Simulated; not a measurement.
# P2K6, PBE: a self-consistent calculation at fixed positions

Program: an electronic-structure code (development build), plane waves with its own PAW datasets. The cell is strained, with displaced atoms. It was generated, and needn't be a real material.

## Input

Lengths are in Å, energies in eV and positions fractional. Keys for the starting density, mixing and convergence are left out.

```yaml
crystal:
  lattice:
    - [2.988974, 5.013948, -0.097377]
    - [-3.073851, 5.062951, -0.125167]
    - [0.049077, -0.226899, 10.043422]
  atoms:
    - { symbol: P, position: [0.333943, 0.343455, 0.246716] }
    - { symbol: P, position: [0.649558, 0.667482, 0.744808] }
    - { symbol: K, position: [0.326016, 0.361268, 0.580293] }
    - { symbol: K, position: [0.657582, 0.674497, 0.07979] }
    - { symbol: K, position: [0.336116, 0.319242, 0.913909] }
    - { symbol: K, position: [0.65951, 0.691855, 0.40913] }
    - { symbol: K, position: [0.017355, 0.004422, 0.252309] }
    - { symbol: K, position: [0.998059, 0.006325, 0.757542] }
kpoints:
  mp_grid: { grid: [4, 4, 2], shift: [0.0, 0.0, 0.0] }
magnetization:
  spin_polarized: false
scf:
  occupations: { method: fermi_dirac }
  lower_state_search: "off"
hamiltonian:
  pseudopotentials: { kind: paw }
  xc: pbe
basis:
  ecutwfc: 420
```

## Result

- Free energy: -10739.7696 eV per cell, -1342.4712 eV per atom (its zero depends on the PAW datasets)
- Energy extrapolated to zero smearing: -10739.7530 eV per cell
- Valence electrons: 64
- k-points at the start of the run: 20
- Spin: not polarised

Electrons near each atom are the smooth valence density's integral over a sphere (radii in Å: P 1.39, K 1.40). The spheres may overlap, only waves up to 11 Å⁻¹ are summed, and the values aren't ionic charges.

| Atom | Electrons |
|---|---|
| P 1 | 4.15 |
| P 2 | 4.15 |
| K 3 | 7.84 |
| K 4 | 7.83 |
| K 5 | 7.83 |
| K 6 | 7.83 |
| K 7 | 7.84 |
| K 8 | 7.84 |

Long-wave Fourier components of the smooth valence density, as its integral over the cell times exp(-iG·r), in electrons:

| h k l | d, Å | Re | Im |
|---|---|---|---|
| 0 0 1 | 10.036 | 0.36 | -0.20 |
| 0 1 0 | 5.231 | -3.43 | 0.73 |
| 1 0 0 | 5.157 | -4.87 | -1.37 |
| 1 1 0 | 5.034 | -3.66 | -0.65 |
| 0 0 2 | 5.018 | -8.13 | 1.15 |
| 0 1 -1 | 4.698 | -4.86 | -0.35 |
| 1 0 -1 | 4.615 | -4.95 | 0.14 |
| 1 1 -1 | 4.582 | 5.50 | -1.78 |
| 0 1 1 | 4.581 | 6.73 | -1.48 |
| 1 0 1 | 4.558 | 4.58 | 0.48 |
| 1 1 1 | 4.421 | -6.09 | -0.32 |
| 0 1 -2 | 3.678 | -15.0 | -1.75 |
| 1 1 -2 | 3.636 | -15.5 | 2.33 |
| 1 0 -2 | 3.624 | -14.5 | -0.06 |

This state isn't known to be the ground state.
